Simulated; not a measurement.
# Bi4S4Br4, BLYP: a self-consistent calculation at fixed positions

Program: an electronic-structure code (development build), plane waves with its own PAW datasets. The cell is a known structure type with other elements put in, at an estimated volume, with no exact symmetry. It was generated, and needn't be a real material.

## Input

Lengths are in Å, energies in eV and positions fractional. Keys for the starting density, mixing and convergence are left out.

```yaml
crystal:
  lattice:
    - [8.17200522, -0.16392571, 0.14817828]
    - [-0.19826423, 9.19699252, -0.38462363]
    - [0.07408914, -0.15900451, 4.02672293]
  atoms:
    - { symbol: Bi, position: [0.141272, 0.118662, 0.260002] }
    - { symbol: Bi, position: [0.86307, 0.857957, 0.795342] }
    - { symbol: Bi, position: [0.637543, 0.356121, 0.236777] }
    - { symbol: Bi, position: [0.342864, 0.656467, 0.790788] }
    - { symbol: S, position: [0.822671, 0.024144, 0.197933] }
    - { symbol: S, position: [0.202778, 0.973475, 0.756757] }
    - { symbol: S, position: [0.307331, 0.46616, 0.251762] }
    - { symbol: S, position: [0.723985, 0.543216, 0.734597] }
    - { symbol: Br, position: [0.487598, 0.820559, 0.267815] }
    - { symbol: Br, position: [0.530886, 0.16636, 0.716533] }
    - { symbol: Br, position: [0.985442, 0.687236, 0.237234] }
    - { symbol: Br, position: [0.009264, 0.304545, 0.755063] }
kpoints:
  mp_grid: { grid: [3, 2, 5], shift: [0.0, 0.5, 0.0] }
magnetization:
  spin_polarized: false
scf:
  occupations: { method: fermi_dirac }
hamiltonian:
  pseudopotentials: { kind: paw }
  xc: blyp
basis:
  ecutwfc: 420
```

## Result

- Free energy: -64506.5058 eV per cell, -5375.5422 eV per atom (its zero depends on the PAW datasets)
- Energy extrapolated to zero smearing: -64506.5041 eV per cell
- Valence electrons: 112
- k-points at the start of the run: 15
- Spin: not polarised

Electrons near each atom are the smooth valence density's integral over a sphere (radii in Å: Bi 1.40, S 1.32, Br 1.40). The spheres may overlap, only waves up to 11 Å⁻¹ are summed, and the values aren't ionic charges.

| Atom | Electrons |
|---|---|
| Bi 1 | 12.83 |
| Bi 2 | 12.98 |
| Bi 3 | 12.66 |
| Bi 4 | 12.68 |
| S 5 | 5.63 |
| S 6 | 5.49 |
| S 7 | 5.27 |
| S 8 | 5.26 |
| Br 9 | 6.18 |
| Br 10 | 6.16 |
| Br 11 | 6.16 |
| Br 12 | 6.14 |

Long-wave Fourier components of the smooth valence density, as its integral over the cell times exp(-iG·r), in electrons:

| h k l | d, Å | Re | Im |
|---|---|---|---|
| 0 1 0 | 9.169 | 4.05 | 2.49 |
| 1 0 0 | 8.163 | 2.43 | -0.32 |
| 1 -1 0 | 6.220 | 14.6 | -2.73 |
| 1 1 0 | 5.981 | 18.1 | -0.23 |
| 0 2 0 | 4.585 | -5.09 | -0.80 |
| 2 0 0 | 4.082 | -4.38 | 0.93 |
| 1 -2 0 | 4.066 | 25.4 | 0.15 |
| 0 0 1 | 4.015 | 5.64 | -0.44 |
| 1 2 0 | 3.932 | -20.7 | -2.62 |
| 0 1 -1 | 3.791 | 17.5 | 3.91 |
| 2 -1 0 | 3.785 | 32.3 | 1.11 |
| 2 1 0 | 3.675 | -27.3 | -2.89 |
| 1 0 1 | 3.652 | 1.55 | 2.95 |
| 0 1 1 | 3.574 | -16.4 | 4.13 |

This state isn't known to be the ground state.
